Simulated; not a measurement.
# U2O2, r2SCAN: a self-consistent calculation at fixed positions

Program: an electronic-structure code (development build), plane waves with its own PAW datasets. The cell is a known structure type with other elements put in, at an estimated volume. It was generated, and needn't be a real material.

## Input

Lengths are in Å, energies in eV and positions fractional. Keys for the starting density, mixing and convergence are left out.

```yaml
crystal:
  lattice:
    - [2.45964, 4.91928, 2.45964]
    - [2.45964, 0.0, 2.45964]
    - [-2.45964, 0.0, 2.45964]
  atoms:
    - { symbol: U, position: [0.0, 0.0, 0.0], spin: 2.0 }
    - { symbol: U, position: [0.5, 0.0, 0.5], spin: 2.0 }
    - { symbol: O, position: [0.0, 0.5, 0.5] }
    - { symbol: O, position: [0.5, 0.5, 0.0] }
kpoints:
  mp_grid: { grid: [4, 6, 5], shift: [0.5, 0.5, 0.5] }
magnetization:
  spin_polarized: true
scf:
  occupations: { method: gaussian, width: 0.1001 }
hamiltonian:
  pseudopotentials: { kind: paw }
  xc: r2scan
basis:
  ecutwfc: 500
```

## Result

- Free energy: -29340.2596 eV per cell, -7335.0649 eV per atom (its zero depends on the PAW datasets)
- Energy extrapolated to zero smearing: -29340.2535 eV per cell
- Valence electrons: 40
- k-points at the start of the run: 60 (the crystal's symmetry wasn't imposed)
- Spin: collinear
- Total spin moment of the cell: about 4.5 μB

Electrons near each atom are the smooth valence density's integral over a sphere (radii in Å: U 1.40, O 0.95). The spheres may overlap, only waves up to 11 Å⁻¹ are summed, and the values aren't ionic charges. The spin moments are the program's own, from other spheres that don't overlap.

| Atom | Electrons | Spin moment, μB |
|---|---|---|
| U 1 | 11.10 | 1.83 |
| U 2 | 11.10 | 1.83 |
| O 3 | 5.75 | -0.05 |
| O 4 | 5.75 | -0.05 |

Long-wave Fourier components of the smooth valence density, as the integral over the cell of the density times exp(-iG·r), in electrons:

| h k l | d, Å | Re | Im |
|---|---|---|---|
| 1 0 -1 | 2.840 | 1.51 | 0.00 |
| 2 1 0 | 2.840 | 1.50 | 0.00 |
| 0 1 0 | 2.840 | 1.50 | 0.00 |
| 1 0 1 | 2.840 | 1.51 | 0.00 |
| 1 1 1 | 2.460 | 15.1 | 0.00 |
| 1 1 -1 | 2.460 | 15.1 | 0.00 |
| 2 0 0 | 2.460 | 15.1 | 0.00 |
| 2 2 0 | 1.739 | 7.08 | 0.00 |
| 3 1 -1 | 1.739 | 7.08 | 0.00 |
| 0 0 2 | 1.739 | 7.08 | 0.00 |
| 1 -1 1 | 1.739 | 7.08 | 0.00 |
| 1 -1 -1 | 1.739 | 7.08 | 0.00 |
| 3 1 1 | 1.739 | 7.08 | 0.00 |
| 0 1 2 | 1.483 | -3.00 | 0.00 |

This state isn't known to be the ground state. An open f shell has many self-consistent states, and a run often ends in a higher one.
